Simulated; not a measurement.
# Gd2O3, r2SCAN: a self-consistent calculation at fixed positions

Program: an electronic-structure code (development build), plane waves with its own PAW datasets. The cell is a stack of two films. It was generated, and needn't be a real material.

## Input

Lengths are in Å, energies in eV and positions fractional. Keys for the starting density, mixing and convergence are left out.

```yaml
crystal:
  lattice:
    - [3.996814, 0.056973, -0.027282]
    - [1.949067, -3.37181, 0.029153]
    - [-0.050321, -0.091143, 7.248257]
  atoms:
    - { symbol: Gd, position: [0.178142, 0.777005, 0.165749], spin: 7.0 }
    - { symbol: O, position: [0.570826, 0.049913, 0.24521] }
    - { symbol: Gd, position: [0.930582, 0.440005, 0.702896], spin: 7.0 }
    - { symbol: O, position: [0.193276, 0.818877, 0.852886] }
    - { symbol: O, position: [0.586246, 0.150356, 0.598294] }
kpoints:
  mp_grid: { grid: [5, 5, 3], shift: [0.0, 0.5, 0.5] }
magnetization:
  spin_polarized: true
scf:
  occupations: { method: fermi_dirac }
hamiltonian:
  pseudopotentials: { kind: paw }
  xc: r2scan
basis:
  ecutwfc: 500
```

## Result

- Free energy: -20405.4876 eV per cell, -4081.0975 eV per atom (its zero depends on the PAW datasets)
- Energy extrapolated to zero smearing: -20405.4875 eV per cell
- Valence electrons: 54
- k-points at the start of the run: 38
- Spin: collinear
- Total spin moment of the cell: about 14.0 μB

Electrons near each atom are the smooth valence density's integral over a sphere (radii in Å: Gd 1.40, O 0.95). The spheres may overlap, only waves up to 11 Å⁻¹ are summed, and the values aren't ionic charges. The spin moments are the program's own, from other spheres that don't overlap.

| Atom | Electrons | Spin moment, μB |
|---|---|---|
| Gd 1 | 15.68 | 6.84 |
| O 2 | 5.63 | -0.06 |
| Gd 3 | 15.59 | 6.86 |
| O 4 | 5.65 | -0.05 |
| O 5 | 5.62 | -0.04 |

Long-wave Fourier components of the smooth valence density, as its integral over the cell times exp(-iG·r), in electrons:

| h k l | d, Å | Re | Im |
|---|---|---|---|
| 0 0 1 | 7.246 | 2.24 | 3.84 |
| 0 0 2 | 3.623 | -20.6 | -17.4 |
| 1 0 0 | 3.488 | 8.36 | -5.51 |
| 1 1 0 | 3.402 | 4.10 | 3.01 |
| 0 1 0 | 3.398 | 1.15 | 6.04 |
| 1 0 -1 | 3.173 | 12.4 | -19.6 |
| 1 0 1 | 3.113 | -4.88 | -2.31 |
| 0 1 1 | 3.107 | 13.3 | -0.22 |
| 1 1 1 | 3.081 | 21.1 | -9.08 |
| 1 1 -1 | 3.078 | -0.41 | 8.78 |
| 0 1 -1 | 3.048 | -7.21 | 24.3 |
| 1 0 -2 | 2.544 | -7.37 | 3.78 |
| 0 1 2 | 2.510 | 1.92 | 0.07 |
| 1 0 2 | 2.483 | -5.64 | -2.24 |

This state isn't known to be the ground state.
